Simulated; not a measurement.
# Rb2Eu2As2S8, r2SCAN: a self-consistent calculation at fixed positions

Program: an electronic-structure code (development build), plane waves with its own PAW datasets. The cell is a known structure type with other elements put in, at an estimated volume. It was generated, and needn't be a real material.

## Input

Lengths are in Å, energies in eV and positions fractional. Keys for the starting density, mixing and convergence are left out.

```yaml
crystal:
  lattice:
    - [-10.438344, 0.0, 0.0]
    - [0.0, -5.200119, 3.530621]
    - [0.0, 5.200119, 3.530621]
  atoms:
    - { symbol: Rb, position: [0.75, 0.7772, 0.4094] }
    - { symbol: Rb, position: [0.25, 0.4094, 0.7772] }
    - { symbol: Eu, position: [0.5, 0.03778, 0.03778] }
    - { symbol: Eu, position: [0.0, 0.03778, 0.03778] }
    - { symbol: As, position: [0.25, 0.78297, 0.34903] }
    - { symbol: As, position: [0.75, 0.34903, 0.78297] }
    - { symbol: S, position: [0.4285, 0.5986, 0.1728] }
    - { symbol: S, position: [0.5715, 0.1728, 0.5986] }
    - { symbol: S, position: [0.0715, 0.5986, 0.1728] }
    - { symbol: S, position: [0.9285, 0.1728, 0.5986] }
    - { symbol: S, position: [0.25, 0.8603, 0.7297] }
    - { symbol: S, position: [0.75, 0.7297, 0.8603] }
    - { symbol: S, position: [0.75, 0.3113, 0.1275] }
    - { symbol: S, position: [0.25, 0.1275, 0.3113] }
kpoints:
  mp_grid: { grid: [2, 3, 3], shift: [0.0, 0.0, 0.0] }
magnetization:
  spin_polarized: false
scf:
  occupations: { method: methfessel_paxton, width: 0.1625 }
hamiltonian:
  pseudopotentials: { kind: paw }
  xc: r2scan
basis:
  ecutwfc: 500
```

## Result

- Free energy: -41090.8682 eV per cell, -2935.0620 eV per atom (its zero depends on the PAW datasets)
- Energy extrapolated to zero smearing: -41090.8589 eV per cell
- Valence electrons: 130
- k-points at the start of the run: 10 (the crystal's symmetry wasn't imposed)
- Spin: not polarised

Electrons near each atom are the smooth valence density's integral over a sphere (radii in Å: Rb 1.40, Eu 1.40, As 1.40, S 1.32). The spheres may overlap, only waves up to 11 Å⁻¹ are summed, and the values aren't ionic charges.

| Atom | Electrons |
|---|---|
| Rb 1 | 7.57 |
| Rb 2 | 7.57 |
| Eu 3 | 14.56 |
| Eu 4 | 14.56 |
| As 5 | 14.30 |
| As 6 | 14.30 |
| S 7 | 5.30 |
| S 8 | 5.30 |
| S 9 | 5.30 |
| S 10 | 5.30 |
| S 11 | 5.34 |
| S 12 | 5.34 |
| S 13 | 5.36 |
| S 14 | 5.36 |

Long-wave Fourier components of the smooth valence density, as the integral over the cell of the density times exp(-iG·r), in electrons:

| h k l | d, Å | Re | Im |
|---|---|---|---|
| 0 0 1 | 5.842 | 18.1 | -3.63 |
| 0 1 0 | 5.842 | 18.1 | -3.63 |
| 2 0 0 | 5.219 | -18.9 | 0.00 |
| 0 1 -1 | 5.200 | -12.0 | 0.00 |
| 1 0 1 | 5.098 | -18.2 | 6.52 |
| 1 0 -1 | 5.098 | 18.2 | 6.51 |
| 1 1 0 | 5.098 | 18.2 | -6.51 |
| 1 -1 0 | 5.098 | -18.2 | -6.52 |
| 1 1 -1 | 4.654 | -2.31 | 0.00 |
| 1 -1 1 | 4.654 | 2.31 | 0.00 |
| 2 0 1 | 3.892 | 25.7 | -11.7 |
| 2 0 -1 | 3.892 | 25.7 | 11.7 |
| 2 1 0 | 3.892 | 25.7 | -11.7 |
| 2 -1 0 | 3.892 | 25.7 | 11.7 |

This state isn't known to be the ground state. Spin polarisation was switched off, and a magnetic state may lie much lower.
